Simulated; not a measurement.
# Cs2Se6Y2Fe2, PBE: a self-consistent calculation at fixed positions

Program: an electronic-structure code (development build), plane waves with its own PAW datasets. The cell is a known structure type with other elements put in, then strained and with its atoms displaced. It was generated, and needn't be a real material.

## Input

Lengths are in Å, energies in eV and positions fractional. Keys for the starting density, mixing and convergence are left out.

```yaml
crystal:
  lattice:
    - [4.208915, -0.011801, -0.067105]
    - [2.126992, -8.010597, -0.171669]
    - [0.1771, -0.190887, -10.728025]
  atoms:
    - { symbol: Cs, position: [0.72015, 0.508405, 0.751394] }
    - { symbol: Cs, position: [0.261674, 0.478978, 0.253458] }
    - { symbol: Se, position: [0.377447, 0.235333, 0.946919] }
    - { symbol: Se, position: [0.608532, 0.773769, 0.448994] }
    - { symbol: Se, position: [0.617313, 0.763815, 0.05561] }
    - { symbol: Se, position: [0.402004, 0.23539, 0.555503] }
    - { symbol: "Y", position: [0.97617, 0.002374, 0.995486] }
    - { symbol: "Y", position: [0.000373, 0.992291, 0.503044] }
    - { symbol: Se, position: [0.059429, 0.892708, 0.75592] }
    - { symbol: Se, position: [0.936955, 0.11415, 0.248832] }
    - { symbol: Fe, position: [0.457505, 0.090672, 0.756014] }
    - { symbol: Fe, position: [0.536734, 0.906788, 0.252258] }
kpoints:
  mp_grid: { grid: [5, 3, 2], shift: [0.0, 0.5, 0.5] }
magnetization:
  spin_polarized: false
scf:
  occupations: { method: fermi_dirac }
  lower_state_search: "off"
hamiltonian:
  pseudopotentials: { kind: paw }
  xc: pbe
basis:
  ecutwfc: 420
```

## Result

- Free energy: -60826.2011 eV per cell, -5068.8501 eV per atom (its zero depends on the PAW datasets)
- Energy extrapolated to zero smearing: -60825.9263 eV per cell
- Valence electrons: 168
- k-points at the start of the run: 15
- Spin: not polarised

Electrons near each atom are the smooth valence density's integral over a sphere (radii in Å: Cs 1.40, Se 1.40, Y 1.40, Fe 1.40). The spheres may overlap, only waves up to 11 Å⁻¹ are summed, and the values aren't ionic charges.

| Atom | Electrons |
|---|---|
| Cs 1 | 6.69 |
| Cs 2 | 6.69 |
| Se 3 | 15.10 |
| Se 4 | 15.14 |
| Se 5 | 15.06 |
| Se 6 | 15.06 |
| Y 7 | 8.86 |
| Y 8 | 8.84 |
| Se 9 | 15.05 |
| Se 10 | 14.99 |
| Fe 11 | 15.46 |
| Fe 12 | 15.43 |

Long-wave Fourier components of the smooth valence density, as its integral over the cell times exp(-iG·r), in electrons:

| h k l | d, Å | Re | Im |
|---|---|---|---|
| 0 0 1 | 10.719 | 0.89 | 0.65 |
| 0 1 0 | 8.001 | 59.2 | -0.68 |
| 0 1 1 | 6.522 | 15.5 | -0.11 |
| 0 1 -1 | 6.307 | -15.3 | -1.43 |
| 0 0 2 | 5.359 | -8.07 | 1.86 |
| 0 1 2 | 4.526 | -13.3 | 3.13 |
| 0 1 -2 | 4.383 | -13.5 | -1.00 |
| 1 1 0 | 4.074 | -23.3 | 1.16 |
| 1 0 0 | 4.064 | -28.3 | 1.15 |
| 0 2 0 | 4.000 | -12.0 | 2.44 |
| 1 1 1 | 3.860 | -19.6 | 0.76 |
| 1 0 1 | 3.829 | 19.3 | -0.36 |
| 0 2 1 | 3.792 | 3.75 | -0.97 |
| 1 0 -1 | 3.772 | -15.7 | -0.02 |

This state isn't known to be the ground state.
